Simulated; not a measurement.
# Th2Br8, PBE: a self-consistent calculation at fixed positions

Program: an electronic-structure code (development build), plane waves with its own PAW datasets. The cell is strained, with displaced atoms. It was generated, and needn't be a real material.

## Input

Lengths are in Å, energies in eV and positions fractional. Keys for the starting density, mixing and convergence are left out.

```yaml
crystal:
  lattice:
    - [-4.403219, 4.379154, 3.943636]
    - [4.381555, -4.378469, 3.918569]
    - [4.408609, 4.383858, -3.942868]
  atoms:
    - { symbol: Th, position: [0.177682, 0.895999, 0.265726] }
    - { symbol: Th, position: [0.88285, 0.131875, 0.779945] }
    - { symbol: Br, position: [0.377082, 0.814956, 0.589498] }
    - { symbol: Br, position: [0.803006, 0.778671, 0.448062] }
    - { symbol: Br, position: [0.675266, 0.791101, 0.923225] }
    - { symbol: Br, position: [0.763393, 0.344886, 0.043492] }
    - { symbol: Br, position: [0.670821, 0.229535, 0.445803] }
    - { symbol: Br, position: [0.217572, 0.670498, 0.942815] }
    - { symbol: Br, position: [0.290722, 0.215997, 0.059127] }
    - { symbol: Br, position: [0.194526, 0.277673, 0.545666] }
kpoints:
  mp_grid: { grid: [3, 3, 3], shift: [0.5, 0.0, 0.0] }
magnetization:
  spin_polarized: false
scf:
  occupations: { method: fermi_dirac }
  lower_state_search: "off"
hamiltonian:
  pseudopotentials: { kind: paw }
  xc: pbe
basis:
  ecutwfc: 420
```

## Result

- Free energy: -48748.3768 eV per cell, -4874.8377 eV per atom (its zero depends on the PAW datasets)
- Energy extrapolated to zero smearing: -48748.3768 eV per cell
- Valence electrons: 80
- k-points at the start of the run: 14
- Spin: not polarised

Electrons near each atom are the smooth valence density's integral over a sphere (radii in Å: Th 1.40, Br 1.40). The spheres may overlap, only waves up to 11 Å⁻¹ are summed, and the values aren't ionic charges.

| Atom | Electrons |
|---|---|
| Th 1 | 8.48 |
| Th 2 | 8.55 |
| Br 3 | 6.19 |
| Br 4 | 6.17 |
| Br 5 | 6.10 |
| Br 6 | 6.15 |
| Br 7 | 6.13 |
| Br 8 | 6.19 |
| Br 9 | 6.15 |
| Br 10 | 6.12 |

Long-wave Fourier components of the smooth valence density, as its integral over the cell times exp(-iG·r), in electrons:

| h k l | d, Å | Re | Im |
|---|---|---|---|
| 0 0 1 | 6.210 | 0.83 | 1.90 |
| 1 -1 0 | 6.202 | -2.65 | 2.40 |
| 1 0 -1 | 5.876 | 8.22 | -0.60 |
| 1 0 0 | 5.853 | 4.66 | -1.05 |
| 0 1 -1 | 5.851 | -7.78 | -0.26 |
| 0 1 0 | 5.844 | 12.2 | -1.34 |
| 1 -1 -1 | 4.395 | 16.8 | 0.38 |
| 1 -1 1 | 4.381 | -19.9 | 0.19 |
| 1 1 -1 | 3.931 | 1.68 | -0.79 |
| 1 0 -2 | 3.522 | 2.72 | -0.56 |
| 2 -1 -1 | 3.520 | -5.13 | -1.78 |
| 0 1 -2 | 3.514 | -0.93 | -3.75 |
| 2 -1 0 | 3.511 | -1.55 | 1.31 |
| 0 1 1 | 3.509 | -2.62 | -0.75 |

This state isn't known to be the ground state.
